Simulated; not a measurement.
# Rb2O6C2H2, PBE: a self-consistent calculation at fixed positions

Program: an electronic-structure code (development build), plane waves with its own PAW datasets. The cell is disordered. It was generated, and needn't be a real material.

## Input

Lengths are in Å, energies in eV and positions fractional. Keys for the starting density, mixing and convergence are left out.

```yaml
crystal:
  lattice:
    - [6.333371, 0.207341, -0.708496]
    - [0.837807, 4.769651, 0.215395]
    - [0.054368, -0.011777, 5.597561]
  atoms:
    - { symbol: Rb, position: [0.662784, 0.484392, 0.689084] }
    - { symbol: Rb, position: [0.127712, 0.871275, 0.823726] }
    - { symbol: O, position: [0.003473, 0.281399, 0.415154] }
    - { symbol: O, position: [0.480796, 0.328433, 0.239529] }
    - { symbol: O, position: [0.448117, 0.714265, 0.228354] }
    - { symbol: O, position: [0.861828, 0.1865, 0.138546] }
    - { symbol: O, position: [0.510798, 0.034025, 0.46476] }
    - { symbol: O, position: [0.213333, 0.022524, 0.304012] }
    - { symbol: C, position: [0.175148, 0.428192, 0.206185] }
    - { symbol: C, position: [0.611292, 0.038542, 0.051096] }
    - { symbol: H, position: [0.732325, 0.731755, 0.200296] }
    - { symbol: H, position: [0.940846, 0.909707, 0.323328] }
kpoints:
  mp_grid: { grid: [3, 4, 3], shift: [0.0, 0.0, 0.5] }
magnetization:
  spin_polarized: false
scf:
  occupations: { method: methfessel_paxton, width: 0.0114 }
  lower_state_search: "off"
hamiltonian:
  pseudopotentials: { kind: paw }
  xc: pbe
basis:
  ecutwfc: 420
```

## Result

- Free energy: -10443.6232 eV per cell, -870.3019 eV per atom (its zero depends on the PAW datasets)
- Energy extrapolated to zero smearing: -10443.6232 eV per cell
- Valence electrons: 64
- k-points at the start of the run: 19
- Spin: not polarised

Electrons near each atom are the smooth valence density's integral over a sphere (radii in Å: Rb 1.40, O 0.95, C 1.06, H 0.66). The spheres may overlap, only waves up to 11 Å⁻¹ are summed, and the values aren't ionic charges.

| Atom | Electrons |
|---|---|
| Rb 1 | 7.49 |
| Rb 2 | 7.48 |
| O 3 | 5.37 |
| O 4 | 5.34 |
| O 5 | 5.32 |
| O 6 | 5.38 |
| O 7 | 5.31 |
| O 8 | 5.29 |
| C 9 | 3.05 |
| C 10 | 3.11 |
| H 11 | 0.50 |
| H 12 | 0.41 |

Long-wave Fourier components of the smooth valence density, as the integral over the cell of the density times exp(-iG·r), in electrons:

| h k l | d, Å | Re | Im |
|---|---|---|---|
| 1 0 0 | 6.209 | -5.15 | -1.97 |
| 0 0 1 | 5.557 | -2.77 | -17.5 |
| 0 1 0 | 4.740 | 6.70 | -8.27 |
| 1 0 -1 | 4.394 | 8.14 | -3.36 |
| 1 1 0 | 4.205 | 8.82 | -10.0 |
| 1 0 1 | 3.927 | -3.19 | 5.38 |
| 0 1 1 | 3.730 | -8.67 | 0.29 |
| 0 1 -1 | 3.495 | 9.30 | 7.19 |
| 1 -1 0 | 3.444 | -2.98 | -1.20 |
| 1 1 -1 | 3.382 | 8.52 | 3.43 |
| 1 1 1 | 3.325 | 5.89 | 9.33 |
| 2 0 0 | 3.105 | 8.72 | -6.75 |
| 1 -1 -1 | 3.083 | -11.4 | 1.84 |
| 2 1 0 | 2.881 | 3.15 | -5.19 |

This state isn't known to be the ground state.
